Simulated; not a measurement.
# CH3, a composed functional: a self-consistent calculation at fixed positions

Program: an electronic-structure code (development build), plane waves with its own PAW datasets. The system is an isolated atom, molecule or cluster in a periodic box.

## Input

Lengths are in Å, energies in eV and positions fractional. Keys for the starting density, mixing and convergence are left out.

```yaml
crystal:
  lattice:
    - [9.18202, 0.0, 0.0]
    - [0.0, 9.972539, 0.0]
    - [0.0, 0.0, 10.301508]
  atoms:
    - { symbol: C, position: [0.524714072, 0.508935383, 0.476379835], spin: 1.0 }
    - { symbol: H, position: [0.474720759, 0.482865795, 0.569436877], spin: 0.0 }
    - { symbol: H, position: [0.447492361, 0.570947453, 0.439422435], spin: 0.0 }
    - { symbol: H, position: [0.552507639, 0.429052547, 0.430563123], spin: 0.0 }
kpoints:
  mp_grid: { grid: [1, 1, 1], shift: [0.0, 0.0, 0.0] }
magnetization:
  spin_polarized: true
scf:
  occupations: { method: gaussian, width: 0.0255 }
hamiltonian:
  pseudopotentials: { kind: paw }
  xc: { exchange: r2scan, correlation: pbe }
basis:
  ecutwfc: 500
```

## Result

- Free energy: -297.9931 eV per cell, -74.4983 eV per atom (its zero depends on the PAW datasets)
- Energy extrapolated to zero smearing: -297.9931 eV per cell
- Valence electrons: 7
- k-points at the start of the run: 1
- Spin: collinear
- Total spin moment of the cell: about 1.0 μB

Electrons near each atom are the smooth valence density's integral over a sphere (radii in Å: C 1.06, H 0.66). The spheres may overlap, only waves up to 11 Å⁻¹ are summed, and the values aren't ionic charges. The spin moments are the program's own, from other spheres that don't overlap.

| Atom | Electrons | Spin moment, μB |
|---|---|---|
| C 1 | 4.43 | 0.13 |
| H 2 | 0.88 | -0.01 |
| H 3 | 0.98 | 0.00 |
| H 4 | 1.06 | 0.00 |

Long-wave Fourier components of the smooth valence density, as its integral over the cell times exp(-iG·r), in electrons:

| h k l | d, Å | Re | Im |
|---|---|---|---|
| 0 0 1 | 10.302 | -6.43 | -0.91 |
| 0 1 0 | 9.973 | -6.50 | 0.14 |
| 1 0 0 | 9.182 | -6.47 | 0.49 |
| 0 1 1 | 7.165 | 6.03 | 0.67 |
| 0 1 -1 | 7.165 | 5.92 | -0.95 |
| 1 0 1 | 6.854 | 6.10 | 0.37 |
| 1 0 -1 | 6.854 | 5.80 | -1.29 |
| 1 1 0 | 6.755 | 6.19 | -0.59 |
| 1 -1 0 | 6.755 | 5.85 | -0.33 |
| 1 1 1 | 5.649 | -5.88 | -0.26 |
| 1 1 -1 | 5.649 | -5.49 | 1.38 |
| 1 -1 1 | 5.649 | -5.47 | -0.35 |
| 1 -1 -1 | 5.649 | -5.30 | 0.96 |
| 0 0 2 | 5.151 | 4.95 | 1.55 |

This state isn't known to be the ground state.
